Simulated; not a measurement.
# O6Bi2Ag2, PBE: a self-consistent calculation at fixed positions

Program: an electronic-structure code (development build), plane waves with its own PAW datasets. The cell is disordered. It was generated, and needn't be a real material.

## Input

Lengths are in Å, energies in eV and positions fractional. Keys for the starting density, mixing and convergence are left out.

```yaml
crystal:
  lattice:
    - [5.679506, -0.027854, -0.339646]
    - [-0.344111, 4.782734, -0.264497]
    - [0.801324, 0.223614, 6.007808]
  atoms:
    - { symbol: O, position: [0.480695, 0.016135, 0.409896] }
    - { symbol: O, position: [0.004417, 0.097911, 0.996085] }
    - { symbol: O, position: [0.301245, 0.108182, 0.152742] }
    - { symbol: O, position: [0.19227, 0.277535, 0.686486] }
    - { symbol: O, position: [0.396576, 0.031726, 0.835603] }
    - { symbol: O, position: [0.745242, 0.12068, 0.798221] }
    - { symbol: Bi, position: [0.638366, 0.475595, 0.222305] }
    - { symbol: Bi, position: [0.160107, 0.612251, 0.026419] }
    - { symbol: Ag, position: [0.628861, 0.607839, 0.724636] }
    - { symbol: Ag, position: [0.931223, 0.016278, 0.41064] }
kpoints:
  mp_grid: { grid: [3, 4, 3], shift: [0.0, 0.5, 0.5] }
magnetization:
  spin_polarized: false
scf:
  occupations: { method: fermi_dirac }
  lower_state_search: "off"
hamiltonian:
  pseudopotentials: { kind: paw }
  xc: pbe
basis:
  ecutwfc: 420
```

## Result

- Free energy: -43357.5777 eV per cell, -4335.7578 eV per atom (its zero depends on the PAW datasets)
- Energy extrapolated to zero smearing: -43357.4707 eV per cell
- Valence electrons: 104
- k-points at the start of the run: 18
- Spin: not polarised

Electrons near each atom are the smooth valence density's integral over a sphere (radii in Å: O 0.95, Bi 1.40, Ag 1.40). The spheres may overlap, only waves up to 11 Å⁻¹ are summed, and the values aren't ionic charges.

| Atom | Electrons |
|---|---|
| O 1 | 5.29 |
| O 2 | 5.34 |
| O 3 | 5.35 |
| O 4 | 5.27 |
| O 5 | 5.23 |
| O 6 | 5.27 |
| Bi 7 | 12.60 |
| Bi 8 | 12.56 |
| Ag 9 | 17.81 |
| Ag 10 | 17.81 |

Long-wave Fourier components of the smooth valence density, as its integral over the cell times exp(-iG·r), in electrons:

| h k l | d, Å | Re | Im |
|---|---|---|---|
| 0 0 1 | 6.048 | 3.59 | 1.35 |
| 1 0 0 | 5.660 | -2.02 | 9.11 |
| 0 1 0 | 4.788 | 5.87 | -3.06 |
| 1 0 1 | 4.287 | -3.17 | -24.8 |
| 1 0 -1 | 3.994 | 3.19 | -4.84 |
| 0 1 -1 | 3.795 | -9.14 | 9.15 |
| 1 -1 0 | 3.792 | 21.2 | -0.45 |
| 0 1 1 | 3.714 | -17.5 | -5.33 |
| 1 1 0 | 3.534 | 11.8 | -11.3 |
| 1 -1 1 | 3.311 | -22.6 | -1.89 |
| 1 -1 -1 | 3.123 | -6.53 | -7.90 |
| 1 1 1 | 3.089 | 5.83 | -8.79 |
| 0 0 2 | 3.024 | -10.4 | 5.33 |
| 1 1 -1 | 3.014 | -10.7 | 12.1 |

This state isn't known to be the ground state.
